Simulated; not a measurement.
# PSc, PBE: a self-consistent calculation at fixed positions

Program: an electronic-structure code (development build), plane waves with its own PAW datasets. The cell is a slab in vacuum. It was generated, and needn't be a real material.

## Input

Lengths are in Å, energies in eV and positions fractional. Keys for the starting density, mixing and convergence are left out.

```yaml
crystal:
  lattice:
    - [3.830495, 0.0, 0.0]
    - [1.952792, -3.297047, 0.0]
    - [0.0, 0.0, 12.219196]
  atoms:
    - { symbol: P, position: [0.575693, 0.586422, 0.053736] }
    - { symbol: Sc, position: [0.2344, 0.237148, 0.193814] }
kpoints:
  mp_grid: { grid: [6, 6, 1], shift: [0.0, 0.0, 0.0] }
magnetization:
  spin_polarized: false
scf:
  occupations: { method: fermi_dirac }
  lower_state_search: "off"
hamiltonian:
  pseudopotentials: { kind: paw }
  xc: pbe
basis:
  ecutwfc: 420
```

## Result

- Free energy: -2890.5792 eV per cell, -1445.2896 eV per atom (its zero depends on the PAW datasets)
- Energy extrapolated to zero smearing: -2890.5272 eV per cell
- Valence electrons: 16
- k-points at the start of the run: 20
- Spin: not polarised

Electrons near each atom are the smooth valence density's integral over a sphere (radii in Å: P 1.39, Sc 1.40). The spheres may overlap, only waves up to 11 Å⁻¹ are summed, and the values aren't ionic charges.

| Atom | Electrons |
|---|---|
| P 1 | 4.10 |
| Sc 2 | 9.33 |

Long-wave Fourier components of the smooth valence density, as the integral over the cell of the density times exp(-iG·r), in electrons:

| h k l | d, Å | Re | Im |
|---|---|---|---|
| 0 0 1 | 12.219 | 8.19 | -11.3 |
| 0 0 2 | 6.110 | -3.86 | -8.62 |
| 0 0 3 | 4.073 | -5.49 | 1.17 |
| 1 1 0 | 3.329 | -5.51 | -3.07 |
| 0 1 0 | 3.297 | -1.30 | -5.58 |
| 1 0 0 | 3.296 | -1.25 | -5.70 |
| 1 1 1 | 3.212 | -3.05 | 3.68 |
| 1 1 -1 | 3.212 | 0.44 | -7.70 |
| 0 1 1 | 3.183 | -7.11 | -1.20 |
| 0 1 -1 | 3.183 | 4.35 | -1.49 |
| 1 0 1 | 3.182 | -7.16 | -1.39 |
| 1 0 -1 | 3.182 | 4.36 | -1.52 |
| 0 0 4 | 3.055 | 1.14 | 4.67 |
| 1 1 2 | 2.923 | 3.54 | 3.25 |

This state isn't known to be the ground state.
